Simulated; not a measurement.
# Se4Cr2Cu2S, PBE: a self-consistent calculation at fixed positions

Program: an electronic-structure code (development build), plane waves with its own PAW datasets. The cell is a crystal's, with a point defect. It was generated, and needn't be a real material.

## Input

Lengths are in Å, energies in eV and positions fractional. Keys for the starting density, mixing and convergence are left out.

```yaml
crystal:
  lattice:
    - [5.767547, 3.174812, -0.044825]
    - [-2.081291, 3.449818, -0.092307]
    - [-1.960059, 1.032071, 6.595325]
  atoms:
    - { symbol: Se, position: [0.007104, 0.005386, 0.995479] }
    - { symbol: Se, position: [0.497884, 0.502866, 0.999014] }
    - { symbol: Se, position: [0.065816, 0.809077, 0.388078] }
    - { symbol: Se, position: [0.567342, 0.292851, 0.39113] }
    - { symbol: Cr, position: [0.369675, 0.893098, 0.222344] }
    - { symbol: Cr, position: [0.876684, 0.383046, 0.226344] }
    - { symbol: Cu, position: [0.126901, 0.610663, 0.786846] }
    - { symbol: Cu, position: [0.63223, 0.104807, 0.782619] }
    - { symbol: S, position: [0.087758, 0.237634, 0.557725] }
kpoints:
  mp_grid: { grid: [3, 5, 3], shift: [0.5, 0.0, 0.0] }
magnetization:
  spin_polarized: false
scf:
  occupations: { method: fermi_dirac }
  lower_state_search: "off"
hamiltonian:
  pseudopotentials: { kind: paw }
  xc: pbe
basis:
  ecutwfc: 420
```

## Result

- Free energy: -42780.5410 eV per cell, -4753.3934 eV per atom (its zero depends on the PAW datasets)
- Energy extrapolated to zero smearing: -42780.3600 eV per cell
- Valence electrons: 136
- k-points at the start of the run: 23
- Spin: not polarised

Electrons near each atom are the smooth valence density's integral over a sphere (radii in Å: Se 1.40, Cr 1.40, Cu 1.40, S 1.32). The spheres may overlap, only waves up to 11 Å⁻¹ are summed, and the values aren't ionic charges.

| Atom | Electrons |
|---|---|
| Se 1 | 15.09 |
| Se 2 | 15.04 |
| Se 3 | 15.41 |
| Se 4 | 15.12 |
| Cr 5 | 13.26 |
| Cr 6 | 13.38 |
| Cu 7 | 18.37 |
| Cu 8 | 18.16 |
| S 9 | 5.52 |

Long-wave Fourier components of the smooth valence density, as its integral over the cell times exp(-iG·r), in electrons:

| h k l | d, Å | Re | Im |
|---|---|---|---|
| 0 0 1 | 6.628 | 13.8 | -6.55 |
| 1 0 0 | 6.474 | 5.05 | -3.30 |
| 1 0 -1 | 5.107 | -3.23 | -0.67 |
| 1 0 1 | 4.268 | -2.76 | 1.73 |
| 0 1 0 | 3.901 | 2.31 | -4.42 |
| 0 1 1 | 3.799 | -0.83 | 3.69 |
| 1 -1 -1 | 3.422 | 35.5 | 23.5 |
| 1 1 0 | 3.351 | 33.5 | 23.7 |
| 1 -1 0 | 3.332 | -27.3 | -17.9 |
| 0 0 2 | 3.314 | -16.9 | 28.0 |
| 2 0 0 | 3.237 | 37.0 | -30.4 |
| 1 0 -2 | 3.189 | 1.94 | -1.84 |
| 1 1 1 | 3.148 | -25.2 | -18.5 |
| 2 0 -1 | 3.137 | -29.0 | 20.9 |

This state isn't known to be the ground state.
